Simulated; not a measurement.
# Ho2B4C4, PBE +U: a self-consistent calculation at fixed positions

Program: an electronic-structure code (development build), plane waves with its own PAW datasets. The cell is a slab in vacuum. It was generated, and needn't be a real material.

## Input

Lengths are in Å, energies in eV and positions fractional. Keys for the starting density, mixing and convergence are left out.

```yaml
crystal:
  lattice:
    - [3.466317, 0.0, 0.0]
    - [-0.004612, -7.421619, 0.0]
    - [0.0, 0.0, 19.75952378]
  atoms:
    - { symbol: Ho, position: [0.988903, 0.323133, 0.52793578] }
    - { symbol: Ho, position: [0.989131, 0.822408, 0.52395752] }
    - { symbol: B, position: [0.501733, 0.931651, 0.43211254] }
    - { symbol: B, position: [0.48926, 0.567868, 0.48480649] }
    - { symbol: B, position: [0.509569, 0.207879, 0.43017231] }
    - { symbol: B, position: [0.481424, 0.073786, 0.56982769] }
    - { symbol: C, position: [0.499489, 0.729829, 0.43272592] }
    - { symbol: C, position: [0.465976, 0.569862, 0.55896424] }
    - { symbol: C, position: [0.49138, 0.407505, 0.43210647] }
    - { symbol: C, position: [0.482401, 0.066205, 0.49388741] }
kpoints:
  mp_grid: { grid: [5, 3, 1], shift: [0.5, 0.5, 0.0] }
magnetization:
  spin_polarized: false
scf:
  occupations: { method: fermi_dirac, width: 0.0309 }
hamiltonian:
  pseudopotentials: { kind: paw }
  xc: pbe
  hubbard:
    projectors: all-electron-ortho-atomic
    sites: [{ species: Ho, l: f, u_eff: 6.88 }]
efield:
  axis: 3
  dipole_correction: true
  amplitude: 0.256
basis:
  ecutwfc: 420
```

## Result

- Free energy: -24247.9929 eV per cell, -2424.7993 eV per atom (its zero depends on the PAW datasets)
- Energy extrapolated to zero smearing: -24247.9876 eV per cell
- Valence electrons: 70
- k-points at the start of the run: 8
- Spin: not polarised

Electrons near each atom are the smooth valence density's integral over a sphere (radii in Å: Ho 1.40, B 1.15, C 1.06). The spheres may overlap, only waves up to 11 Å⁻¹ are summed, and the values aren't ionic charges.

| Atom | Electrons |
|---|---|
| Ho 1 | 18.92 |
| Ho 2 | 18.94 |
| B 3 | 3.36 |
| B 4 | 3.97 |
| B 5 | 3.25 |
| B 6 | 2.92 |
| C 7 | 3.90 |
| C 8 | 3.80 |
| C 9 | 3.91 |
| C 10 | 4.29 |

Eigenvalues of the Hubbard occupation matrices (for one spin):

- Ho 1 4f: 0.02 0.12 1.00 1.00 1.00 1.00 1.00
- Ho 2 4f: 0.02 0.11 0.99 1.00 1.00 1.00 1.00

Long-wave Fourier components of the smooth valence density, as its integral over the cell times exp(-iG·r), in electrons:

| h k l | d, Å | Re | Im |
|---|---|---|---|
| 0 0 1 | 19.759 | -66.6 | 3.20 |
| 0 0 2 | 9.880 | 57.3 | -6.65 |
| 0 1 0 | 7.422 | -0.70 | 0.28 |
| 0 1 1 | 6.948 | 1.06 | -0.47 |
| 0 1 -1 | 6.948 | 0.17 | -0.24 |
| 0 0 3 | 6.587 | -44.5 | 10.4 |
| 0 1 2 | 5.934 | -1.13 | 0.81 |
| 0 1 -2 | 5.934 | 0.48 | 0.25 |
| 0 0 4 | 4.940 | 31.1 | -14.2 |
| 0 1 3 | 4.926 | 0.84 | -1.21 |
| 0 1 -3 | 4.926 | -1.25 | -0.20 |
| 0 1 4 | 4.112 | -0.15 | 1.57 |
| 0 1 -4 | 4.112 | 2.10 | 0.05 |
| 0 0 5 | 3.952 | -19.3 | 17.8 |

This state isn't known to be the ground state.
